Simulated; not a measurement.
# Cs2Cu4Cl6, a composed functional: a self-consistent calculation at fixed positions

Program: an electronic-structure code (development build), plane waves with its own PAW datasets. The cell is a known structure type with other elements put in, at an estimated volume. It was generated, and needn't be a real material.

## Input

Lengths are in Å, energies in eV and positions fractional. Keys for the starting density, mixing and convergence are left out.

```yaml
crystal:
  lattice:
    - [4.738768, 5.917901, 0.0]
    - [4.738768, -5.917901, 0.0]
    - [0.0, 0.0, -5.47846]
  atoms:
    - { symbol: Cs, position: [0.6722, 0.3278, 0.75] }
    - { symbol: Cs, position: [0.3278, 0.6722, 0.25] }
    - { symbol: Cu, position: [0.851, 0.851, 0.0] }
    - { symbol: Cu, position: [0.149, 0.149, 0.5] }
    - { symbol: Cu, position: [0.149, 0.149, 0.0] }
    - { symbol: Cu, position: [0.851, 0.851, 0.5] }
    - { symbol: Cl, position: [0.1204, 0.8796, 0.75] }
    - { symbol: Cl, position: [0.8796, 0.1204, 0.25] }
    - { symbol: Cl, position: [0.598, 0.836, 0.75] }
    - { symbol: Cl, position: [0.402, 0.164, 0.25] }
    - { symbol: Cl, position: [0.836, 0.598, 0.25] }
    - { symbol: Cl, position: [0.164, 0.402, 0.75] }
kpoints:
  mp_grid: { grid: [3, 3, 4], shift: [0.0, 0.0, 0.5] }
magnetization:
  spin_polarized: false
scf:
  occupations: { method: fermi_dirac }
  lower_state_search: "off"
hamiltonian:
  pseudopotentials: { kind: paw }
  xc:
    exchange: { pbe: { weight: 1.0, kappa: 0.954, mu: 0.2338 } }
    correlation: pbesol
basis:
  ecutwfc: 420
```

## Result

- Free energy: -44481.2254 eV per cell, -3706.7688 eV per atom (its zero depends on the PAW datasets)
- Energy extrapolated to zero smearing: -44481.2253 eV per cell
- Valence electrons: 136
- k-points at the start of the run: 8
- Spin: not polarised

Electrons near each atom are the smooth valence density's integral over a sphere (radii in Å: Cs 1.40, Cu 1.40, Cl 1.28). The spheres may overlap, only waves up to 11 Å⁻¹ are summed, and the values aren't ionic charges.

| Atom | Electrons |
|---|---|
| Cs 1 | 6.69 |
| Cs 2 | 6.69 |
| Cu 3 | 18.52 |
| Cu 4 | 18.52 |
| Cu 5 | 18.52 |
| Cu 6 | 18.52 |
| Cl 7 | 6.29 |
| Cl 8 | 6.29 |
| Cl 9 | 6.26 |
| Cl 10 | 6.26 |
| Cl 11 | 6.26 |
| Cl 12 | 6.26 |

Long-wave Fourier components of the smooth valence density, as its integral over the cell times exp(-iG·r), in electrons:

| h k l | d, Å | Re | Im |
|---|---|---|---|
| 0 1 0 | 7.398 | 41.2 | 0.00 |
| 1 0 0 | 7.398 | 41.2 | 0.00 |
| 1 -1 0 | 5.918 | 65.3 | 0.00 |
| 1 1 0 | 4.739 | -18.1 | 0.00 |
| 0 1 1 | 4.403 | -0.78 | 0.00 |
| 0 1 -1 | 4.403 | 0.78 | 0.00 |
| 1 0 1 | 4.403 | 0.78 | 0.00 |
| 1 0 -1 | 4.403 | -0.78 | 0.00 |
| 1 -1 1 | 4.020 | -1.96 | 0.00 |
| 1 -1 -1 | 4.020 | 1.96 | 0.00 |
| 0 2 0 | 3.699 | -24.2 | 0.00 |
| 2 0 0 | 3.699 | -24.2 | 0.00 |
| 1 -2 0 | 3.642 | 42.1 | 0.00 |
| 2 -1 0 | 3.642 | 42.1 | 0.00 |

This state isn't known to be the ground state.
